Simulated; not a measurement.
# O2Pa2Br6, a composed functional: a self-consistent calculation at fixed positions

Program: an electronic-structure code (development build), plane waves with its own PAW datasets. The cell is strained, with displaced atoms. It was generated, and needn't be a real material.

## Input

Lengths are in Å, energies in eV and positions fractional. Keys for the starting density, mixing and convergence are left out.

```yaml
crystal:
  lattice:
    - [-0.088185, 3.814851, 0.079675]
    - [8.72505, -2.100048, 0.098201]
    - [3.707657, -0.261323, -8.370225]
  atoms:
    - { symbol: O, position: [0.729495, 0.45826, 0.589486] }
    - { symbol: O, position: [0.287144, 0.541334, 0.420599] }
    - { symbol: Pa, position: [0.205101, 0.394704, 0.686027] }
    - { symbol: Pa, position: [0.807873, 0.613489, 0.314966] }
    - { symbol: Br, position: [0.335056, 0.664432, 0.747669] }
    - { symbol: Br, position: [0.674627, 0.340048, 0.25442] }
    - { symbol: Br, position: [0.5999, 0.237395, 0.931088] }
    - { symbol: Br, position: [0.387595, 0.76679, 0.067266] }
    - { symbol: Br, position: [0.049783, 0.101103, 0.643959] }
    - { symbol: Br, position: [0.94367, 0.905006, 0.349799] }
kpoints:
  mp_grid: { grid: [5, 3, 2], shift: [0.0, 0.5, 0.0] }
magnetization:
  spin_polarized: false
scf:
  occupations: { method: fermi_dirac, width: 0.0895 }
  lower_state_search: "off"
hamiltonian:
  pseudopotentials: { kind: paw }
  xc: { exchange: pbe, correlation: vwn5 }
basis:
  ecutwfc: 420
```

## Result

- Free energy: -45618.1950 eV per cell, -4561.8195 eV per atom (its zero depends on the PAW datasets)
- Energy extrapolated to zero smearing: -45618.1948 eV per cell
- Valence electrons: 80
- k-points at the start of the run: 16
- Spin: not polarised

Electrons near each atom are the smooth valence density's integral over a sphere (radii in Å: O 0.95, Pa 1.40, Br 1.40). The spheres may overlap, only waves up to 11 Å⁻¹ are summed, and the values aren't ionic charges.

| Atom | Electrons |
|---|---|
| O 1 | 5.91 |
| O 2 | 5.90 |
| Pa 3 | 10.00 |
| Pa 4 | 9.91 |
| Br 5 | 6.16 |
| Br 6 | 6.14 |
| Br 7 | 6.17 |
| Br 8 | 6.15 |
| Br 9 | 6.11 |
| Br 10 | 6.12 |

Long-wave Fourier components of the smooth valence density, as its integral over the cell times exp(-iG·r), in electrons:

| h k l | d, Å | Re | Im |
|---|---|---|---|
| 0 0 1 | 8.422 | -15.2 | 0.29 |
| 0 1 0 | 7.991 | -23.1 | 0.27 |
| 0 1 1 | 7.415 | 25.2 | -0.70 |
| 0 1 -1 | 4.919 | -1.41 | 0.72 |
| 0 1 2 | 4.521 | -0.61 | 0.08 |
| 0 2 1 | 4.319 | -19.0 | 0.89 |
| 0 0 2 | 4.211 | -10.8 | -0.21 |
| 0 2 0 | 3.996 | 2.30 | 0.10 |
| 1 -1 0 | 3.726 | 2.08 | 0.06 |
| 0 2 2 | 3.707 | 7.18 | -1.04 |
| 1 0 0 | 3.685 | -0.32 | -0.07 |
| 1 -1 -1 | 3.588 | 1.47 | -0.49 |
| 1 0 1 | 3.438 | 2.57 | -0.73 |
| 1 0 -1 | 3.318 | -19.4 | 0.33 |

This state isn't known to be the ground state.
